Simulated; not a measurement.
# Cd2In4S8, a composed functional: a self-consistent calculation at fixed positions

Program: an electronic-structure code (development build), plane waves with its own PAW datasets. The cell is strained, with displaced atoms. It was generated, and needn't be a real material.

## Input

Lengths are in Å, energies in eV and positions fractional. Keys for the starting density, mixing and convergence are left out.

```yaml
crystal:
  lattice:
    - [0.027691, 5.357637, 5.394127]
    - [5.455498, 0.069281, 5.352537]
    - [5.505809, 5.366358, 0.01897]
  atoms:
    - { symbol: Cd, position: [0.00139, 0.987379, 0.992336] }
    - { symbol: Cd, position: [0.238188, 0.25101, 0.260303] }
    - { symbol: In, position: [0.619141, 0.634203, 0.62008] }
    - { symbol: In, position: [0.120241, 0.627438, 0.626961] }
    - { symbol: In, position: [0.624946, 0.615387, 0.128633] }
    - { symbol: In, position: [0.651397, 0.102778, 0.626977] }
    - { symbol: S, position: [0.392827, 0.386483, 0.379929] }
    - { symbol: S, position: [0.400479, 0.864949, 0.860647] }
    - { symbol: S, position: [0.372507, 0.389974, 0.848397] }
    - { symbol: S, position: [0.857258, 0.420351, 0.858393] }
    - { symbol: S, position: [0.841349, 0.386532, 0.385865] }
    - { symbol: S, position: [0.869203, 0.872939, 0.85797] }
    - { symbol: S, position: [0.384426, 0.842079, 0.384026] }
    - { symbol: S, position: [0.86781, 0.85615, 0.410828] }
kpoints:
  mp_grid: { grid: [3, 3, 3], shift: [0.5, 0.5, 0.0] }
magnetization:
  spin_polarized: false
scf:
  occupations: { method: fermi_dirac }
  lower_state_search: "off"
hamiltonian:
  pseudopotentials: { kind: paw }
  xc: { exchange: { slater: 0.11, rpw86: 0.89 }, correlation: pbe }
basis:
  ecutwfc: 420
```

## Result

- Free energy: -46309.3424 eV per cell, -3307.8102 eV per atom (its zero depends on the PAW datasets)
- Energy extrapolated to zero smearing: -46309.3424 eV per cell
- Valence electrons: 140
- k-points at the start of the run: 14
- Spin: not polarised

Electrons near each atom are the smooth valence density's integral over a sphere (radii in Å: Cd 1.40, In 1.40, S 1.32). The spheres may overlap, only waves up to 11 Å⁻¹ are summed, and the values aren't ionic charges.

| Atom | Electrons |
|---|---|
| Cd 1 | 18.76 |
| Cd 2 | 18.76 |
| In 3 | 11.52 |
| In 4 | 11.54 |
| In 5 | 11.50 |
| In 6 | 11.52 |
| S 7 | 5.38 |
| S 8 | 5.40 |
| S 9 | 5.36 |
| S 10 | 5.41 |
| S 11 | 5.43 |
| S 12 | 5.49 |
| S 13 | 5.41 |
| S 14 | 5.44 |

Long-wave Fourier components of the smooth valence density, as the integral over the cell of the density times exp(-iG·r), in electrons:

| h k l | d, Å | Re | Im |
|---|---|---|---|
| 1 1 1 | 6.263 | -0.71 | 1.73 |
| 0 0 1 | 6.232 | -2.16 | 1.46 |
| 1 0 0 | 6.220 | 2.25 | 1.23 |
| 0 1 0 | 6.156 | -0.02 | 3.66 |
| 0 1 1 | 5.466 | -2.88 | 3.33 |
| 1 1 0 | 5.364 | 0.84 | 0.10 |
| 1 0 1 | 5.327 | -1.23 | 0.66 |
| 1 1 2 | 3.843 | 30.9 | 1.17 |
| 1 0 -1 | 3.837 | 30.8 | -1.74 |
| 1 2 1 | 3.820 | 30.9 | 4.27 |
| 2 1 1 | 3.801 | 30.7 | 1.34 |
| 1 -1 0 | 3.788 | 31.4 | 1.89 |
| 0 1 -1 | 3.758 | 31.2 | -2.00 |
| 0 1 2 | 3.296 | 27.5 | 26.3 |

This state isn't known to be the ground state.
